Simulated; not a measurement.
# Tb2Mn4, a composed functional: a self-consistent calculation at fixed positions

Program: an electronic-structure code (development build), plane waves with its own PAW datasets. The cell matches entry 1539314 of the Crystallography Open Database, at 0.970 times its volume per atom.

## Input

Lengths are in Å, energies in eV and positions fractional. Keys for the starting density, mixing and convergence are left out.

```yaml
crystal:
  lattice:
    - [0.0, 3.77137886, 3.77137886]
    - [3.77137886, 0.0, 3.77137886]
    - [3.77137886, 3.77137886, 0.0]
  atoms:
    - { symbol: Tb, position: [0.0, 0.0, 0.0] }
    - { symbol: Tb, position: [0.25, 0.25, 0.25] }
    - { symbol: Mn, position: [0.625, 0.625, 0.625] }
    - { symbol: Mn, position: [0.125, 0.625, 0.625] }
    - { symbol: Mn, position: [0.625, 0.625, 0.125] }
    - { symbol: Mn, position: [0.625, 0.125, 0.625] }
kpoints:
  mp_grid: { grid: [4, 4, 4], shift: [0.0, 0.0, 0.0] }
magnetization:
  spin_polarized: false
scf:
  occupations: { method: fermi_dirac }
  lower_state_search: "off"
hamiltonian:
  pseudopotentials: { kind: paw }
  xc: { exchange: slater, correlation: pbe }
basis:
  ecutwfc: 420
```

## Result

- Free energy: -34564.4400 eV per cell, -5760.7400 eV per atom (its zero depends on the PAW datasets)
- Energy extrapolated to zero smearing: -34563.5855 eV per cell
- Valence electrons: 98
- k-points at the start of the run: 8
- Spin: not polarised

Electrons near each atom are the smooth valence density's integral over a sphere (radii in Å: Tb 1.40, Mn 1.40). The spheres may overlap, only waves up to 11 Å⁻¹ are summed, and the values aren't ionic charges.

| Atom | Electrons |
|---|---|
| Tb 1 | 16.95 |
| Tb 2 | 16.95 |
| Mn 3 | 14.43 |
| Mn 4 | 14.43 |
| Mn 5 | 14.43 |
| Mn 6 | 14.43 |

Long-wave Fourier components of the smooth valence density, as its integral over the cell times exp(-iG·r), in electrons:

| h k l | d, Å | Re | Im |
|---|---|---|---|
| 0 1 0 | 4.355 | -2.97 | 2.97 |
| 1 0 0 | 4.355 | -2.97 | 2.97 |
| 0 0 1 | 4.355 | -2.97 | 2.97 |
| 1 1 1 | 4.355 | -2.97 | -2.97 |
| 0 1 -1 | 2.667 | 21.0 | 0.00 |
| 1 0 -1 | 2.667 | 21.0 | 0.00 |
| 1 2 1 | 2.667 | 21.0 | 0.00 |
| 1 -1 0 | 2.667 | 21.0 | 0.00 |
| 2 1 1 | 2.667 | 21.0 | 0.00 |
| 1 1 2 | 2.667 | 21.0 | 0.00 |
| 0 1 2 | 2.274 | 20.8 | 20.8 |
| 0 2 1 | 2.274 | 20.8 | 20.8 |
| 1 0 2 | 2.274 | 20.8 | 20.8 |
| 1 2 0 | 2.274 | 20.8 | 20.8 |

This state isn't known to be the ground state.
